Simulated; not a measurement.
# CsEu5P8, a composed functional: a self-consistent calculation at fixed positions

Program: an electronic-structure code (development build), plane waves with its own PAW datasets. The cell is a crystal's, with a point defect. It was generated, and needn't be a real material.

## Input

Lengths are in Å, energies in eV and positions fractional. Keys for the starting density, mixing and convergence are left out.

```yaml
crystal:
  lattice:
    - [-7.191494, 0.005015, 2.937836]
    - [-0.005382, -0.000975, 5.862493]
    - [-0.009382, 8.736231, 2.929794]
  atoms:
    - { symbol: Cs, position: [0.513847, 0.170422, 0.168751] }
    - { symbol: Eu, position: [0.508826, 0.831304, 0.851479] }
    - { symbol: Eu, position: [0.986127, 0.910004, 0.685886] }
    - { symbol: Eu, position: [0.998105, 0.608723, 0.32225] }
    - { symbol: P, position: [0.854575, 0.853412, 0.013832] }
    - { symbol: P, position: [0.182054, 0.646923, 0.994102] }
    - { symbol: P, position: [0.665249, 0.970051, 0.503537] }
    - { symbol: P, position: [0.335922, 0.068657, 0.498642] }
    - { symbol: P, position: [0.334095, 0.377044, 0.842768] }
    - { symbol: P, position: [0.656634, 0.6294, 0.147806] }
    - { symbol: P, position: [0.171549, 0.962568, 0.355972] }
    - { symbol: P, position: [0.808274, 0.520782, 0.659547] }
    - { symbol: Eu, position: [0.985787, 0.237878, 0.024102] }
    - { symbol: Eu, position: [0.499804, 0.449296, 0.517175] }
kpoints:
  mp_grid: { grid: [3, 4, 2], shift: [0.5, 0.5, 0.0] }
magnetization:
  spin_polarized: false
scf:
  occupations: { method: fermi_dirac }
  lower_state_search: "off"
hamiltonian:
  pseudopotentials: { kind: paw }
  xc: { exchange: pbe, correlation: pbe }
basis:
  ecutwfc: 420
```

## Result

- Free energy: -55525.6259 eV per cell, -3966.1161 eV per atom (its zero depends on the PAW datasets)
- Energy extrapolated to zero smearing: -55523.4605 eV per cell
- Valence electrons: 134
- k-points at the start of the run: 12
- Spin: not polarised

Electrons near each atom are the smooth valence density's integral over a sphere (radii in Å: Cs 1.40, Eu 1.40, P 1.39). The spheres may overlap, only waves up to 11 Å⁻¹ are summed, and the values aren't ionic charges.

| Atom | Electrons |
|---|---|
| Cs 1 | 6.82 |
| Eu 2 | 14.71 |
| Eu 3 | 14.68 |
| Eu 4 | 14.69 |
| P 5 | 4.61 |
| P 6 | 4.54 |
| P 7 | 4.53 |
| P 8 | 4.50 |
| P 9 | 4.43 |
| P 10 | 4.47 |
| P 11 | 4.43 |
| P 12 | 4.34 |
| Eu 13 | 14.70 |
| Eu 14 | 14.74 |

Long-wave Fourier components of the smooth valence density, as its integral over the cell times exp(-iG·r), in electrons:

| h k l | d, Å | Re | Im |
|---|---|---|---|
| 0 0 1 | 8.737 | 0.01 | 5.66 |
| 1 0 0 | 7.189 | 6.66 | 3.87 |
| 1 0 1 | 5.555 | 7.12 | -8.10 |
| 1 0 -1 | 5.547 | 9.03 | 10.5 |
| 1 1 1 | 5.188 | -4.72 | -5.94 |
| 1 1 0 | 5.187 | -0.03 | 3.10 |
| 0 1 0 | 5.182 | 0.24 | 10.8 |
| 0 1 1 | 5.180 | -0.72 | 9.62 |
| 0 0 2 | 4.368 | 9.55 | 1.48 |
| 1 1 2 | 3.973 | 16.8 | -27.5 |
| 1 1 -1 | 3.972 | -15.5 | -29.8 |
| 0 1 -1 | 3.972 | 17.6 | -18.7 |
| 0 1 2 | 3.968 | -22.1 | -24.9 |
| 1 0 2 | 3.736 | 0.53 | -7.61 |

This state isn't known to be the ground state.
